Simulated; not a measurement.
# TaV2As2, a composed functional: a self-consistent calculation at fixed positions

Program: an electronic-structure code (development build), plane waves with its own PAW datasets. The cell is a crystal's, with a point defect. It was generated, and needn't be a real material.

## Input

Lengths are in Å, energies in eV and positions fractional. Keys for the starting density, mixing and convergence are left out.

```yaml
crystal:
  lattice:
    - [3.987325, -0.028466, 0.020968]
    - [-0.028466, 3.886044, -0.03083]
    - [0.036523, -0.0537, 6.708915]
  atoms:
    - { symbol: Ta, position: [0.034368, 0.483759, 0.314061] }
    - { symbol: V, position: [0.972819, 0.015762, 0.005557] }
    - { symbol: V, position: [0.533348, 0.465337, 0.004633] }
    - { symbol: As, position: [0.0715, 0.443287, 0.723044] }
    - { symbol: As, position: [0.552366, 0.045778, 0.277267] }
kpoints:
  mp_grid: { grid: [5, 5, 3], shift: [0.5, 0.0, 0.5] }
magnetization:
  spin_polarized: false
scf:
  occupations: { method: fermi_dirac }
  lower_state_search: "off"
hamiltonian:
  pseudopotentials: { kind: paw }
  xc: { exchange: { b88: 0.23, rpbe: 0.77 }, correlation: vwn5 }
basis:
  ecutwfc: 420
```

## Result

- Free energy: -25719.6769 eV per cell, -5143.9354 eV per atom (its zero depends on the PAW datasets)
- Energy extrapolated to zero smearing: -25719.5939 eV per cell
- Valence electrons: 69
- k-points at the start of the run: 38
- Spin: not polarised

Electrons near each atom are the smooth valence density's integral over a sphere (radii in Å: Ta 1.40, V 1.40, As 1.40). The spheres may overlap, only waves up to 11 Å⁻¹ are summed, and the values aren't ionic charges.

| Atom | Electrons |
|---|---|
| Ta 1 | 11.12 |
| V 2 | 12.28 |
| V 3 | 12.24 |
| As 4 | 14.07 |
| As 5 | 14.42 |

Long-wave Fourier components of the smooth valence density, as its integral over the cell times exp(-iG·r), in electrons:

| h k l | d, Å | Re | Im |
|---|---|---|---|
| 0 0 1 | 6.708 | 14.5 | -10.9 |
| 1 0 0 | 3.987 | 7.96 | 0.65 |
| 0 1 0 | 3.885 | -7.95 | -11.4 |
| 1 0 1 | 3.443 | 4.19 | 17.4 |
| 1 0 -1 | 3.412 | -9.40 | -8.70 |
| 0 1 -1 | 3.385 | 3.07 | 12.0 |
| 0 0 2 | 3.354 | -7.49 | 3.86 |
| 0 1 1 | 3.339 | 2.70 | -14.8 |
| 1 -1 0 | 2.803 | -7.26 | 8.15 |
| 1 1 0 | 2.763 | -7.52 | 7.69 |
| 1 -1 1 | 2.603 | 14.1 | 4.13 |
| 1 0 2 | 2.580 | -4.41 | 2.70 |
| 1 -1 -1 | 2.569 | 22.9 | -9.81 |
| 0 1 -2 | 2.559 | 3.48 | 1.52 |

This state isn't known to be the ground state.
